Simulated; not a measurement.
# K2OsCl6, PBE: a self-consistent calculation at fixed positions

Program: an electronic-structure code (development build), plane waves with its own PAW datasets. The cell matches entry 1011311 of the Crystallography Open Database, at 0.980 times its volume per atom.

## Input

Lengths are in Å, energies in eV and positions fractional. Keys for the starting density, mixing and convergence are left out.

```yaml
crystal:
  lattice:
    - [0.0, 4.832407, 4.832407]
    - [4.832407, 0.0, 4.832407]
    - [4.832407, 4.832407, 0.0]
  atoms:
    - { symbol: K, position: [0.25, 0.25, 0.25] }
    - { symbol: K, position: [0.75, 0.75, 0.75] }
    - { symbol: Os, position: [0.0, 0.0, 0.0] }
    - { symbol: Cl, position: [0.757, 0.243, 0.243] }
    - { symbol: Cl, position: [0.243, 0.757, 0.243] }
    - { symbol: Cl, position: [0.243, 0.757, 0.757] }
    - { symbol: Cl, position: [0.757, 0.243, 0.757] }
    - { symbol: Cl, position: [0.243, 0.243, 0.757] }
    - { symbol: Cl, position: [0.757, 0.757, 0.243] }
kpoints:
  mp_grid: { grid: [3, 3, 3], shift: [0.0, 0.0, 0.0] }
magnetization:
  spin_polarized: false
scf:
  occupations: { method: fermi_dirac }
  lower_state_search: "off"
hamiltonian:
  pseudopotentials: { kind: paw }
  xc: pbe
basis:
  ecutwfc: 420
```

## Result

- Free energy: -20947.4166 eV per cell, -2327.4907 eV per atom (its zero depends on the PAW datasets)
- Energy extrapolated to zero smearing: -20947.2833 eV per cell
- Valence electrons: 76
- k-points at the start of the run: 4
- Spin: not polarised

Electrons near each atom are the smooth valence density's integral over a sphere (radii in Å: K 1.40, Os 1.40, Cl 1.28). The spheres may overlap, only waves up to 11 Å⁻¹ are summed, and the values aren't ionic charges.

| Atom | Electrons |
|---|---|
| K 1 | 7.80 |
| K 2 | 7.80 |
| Os 3 | 14.86 |
| Cl 4 | 6.25 |
| Cl 5 | 6.25 |
| Cl 6 | 6.25 |
| Cl 7 | 6.25 |
| Cl 8 | 6.25 |
| Cl 9 | 6.25 |

Long-wave Fourier components of the smooth valence density, as its integral over the cell times exp(-iG·r), in electrons:

| h k l | d, Å | Re | Im |
|---|---|---|---|
| 0 0 1 | 5.580 | 14.7 | 0.00 |
| 0 1 0 | 5.580 | 14.7 | 0.00 |
| 1 0 0 | 5.580 | 14.7 | 0.00 |
| 1 1 1 | 5.580 | 14.7 | 0.00 |
| 0 1 1 | 4.832 | 9.58 | 0.00 |
| 1 0 1 | 4.832 | 9.58 | 0.00 |
| 1 1 0 | 4.832 | 9.58 | 0.00 |
| 1 2 1 | 3.417 | 13.0 | 0.00 |
| 2 1 1 | 3.417 | 13.0 | 0.00 |
| 0 1 -1 | 3.417 | 13.0 | 0.00 |
| 1 0 -1 | 3.417 | 13.0 | 0.00 |
| 1 1 2 | 3.417 | 13.0 | 0.00 |
| 1 -1 0 | 3.417 | 13.0 | 0.00 |
| 0 1 2 | 2.914 | 8.42 | 0.00 |

This state isn't known to be the ground state.
